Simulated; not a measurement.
# Bi2Ba2Ag2, a composed functional: a self-consistent calculation at fixed positions

Program: an electronic-structure code (development build), plane waves with its own PAW datasets. The cell matches entry 1509219 of the Crystallography Open Database, at 1.011 times its volume per atom.

## Input

Lengths are in Å, energies in eV and positions fractional. Keys for the starting density, mixing and convergence are left out.

```yaml
crystal:
  lattice:
    - [2.485344, 4.304739, 0.0]
    - [-2.485344, 4.304739, 0.0]
    - [0.0, 0.0, 9.178663]
  atoms:
    - { symbol: Bi, position: [0.3333, 0.3334, 0.75] }
    - { symbol: Bi, position: [0.6666, 0.6667, 0.25] }
    - { symbol: Ba, position: [0.3333, 0.3334, 0.25] }
    - { symbol: Ba, position: [0.6666, 0.6667, 0.75] }
    - { symbol: Ag, position: [0.0, 0.0, 0.0] }
    - { symbol: Ag, position: [0.0, 0.0, 0.5] }
kpoints:
  mp_grid: { grid: [4, 4, 2], shift: [0.0, 0.0, 0.0] }
magnetization:
  spin_polarized: false
scf:
  occupations: { method: fermi_dirac, width: 0.1364 }
  lower_state_search: "off"
hamiltonian:
  pseudopotentials: { kind: paw }
  xc: { exchange: r2scan, correlation: pbe }
basis:
  ecutwfc: 500
```

## Result

- Free energy: -51950.5558 eV per cell, -8658.4260 eV per atom (its zero depends on the PAW datasets)
- Energy extrapolated to zero smearing: -51950.4895 eV per cell
- Valence electrons: 88
- k-points at the start of the run: 14
- Spin: not polarised

Electrons near each atom are the smooth valence density's integral over a sphere (radii in Å: Bi 1.40, Ba 1.40, Ag 1.40). The spheres may overlap, only waves up to 11 Å⁻¹ are summed, and the values aren't ionic charges.

| Atom | Electrons |
|---|---|
| Bi 1 | 13.08 |
| Bi 2 | 13.08 |
| Ba 3 | 7.59 |
| Ba 4 | 7.59 |
| Ag 5 | 17.87 |
| Ag 6 | 17.87 |

Long-wave Fourier components of the smooth valence density, as its integral over the cell times exp(-iG·r), in electrons:

| h k l | d, Å | Re | Im |
|---|---|---|---|
| 0 0 2 | 4.589 | -3.01 | 0.00 |
| 0 1 0 | 4.305 | 14.5 | 0.01 |
| 1 0 0 | 4.305 | 14.5 | -0.01 |
| 1 1 0 | 4.305 | 14.5 | 0.00 |
| 0 1 1 | 3.897 | 8.77 | 0.00 |
| 0 1 -1 | 3.897 | -8.77 | 0.00 |
| 1 0 1 | 3.897 | 8.77 | 0.00 |
| 1 0 -1 | 3.897 | -8.77 | 0.00 |
| 1 1 1 | 3.897 | -8.77 | 0.00 |
| 1 1 -1 | 3.897 | 8.77 | 0.00 |
| 0 1 2 | 3.140 | 38.1 | 0.00 |
| 0 1 -2 | 3.140 | 38.1 | 0.00 |
| 1 0 2 | 3.140 | 38.1 | 0.00 |
| 1 0 -2 | 3.140 | 38.1 | 0.00 |

This state isn't known to be the ground state.
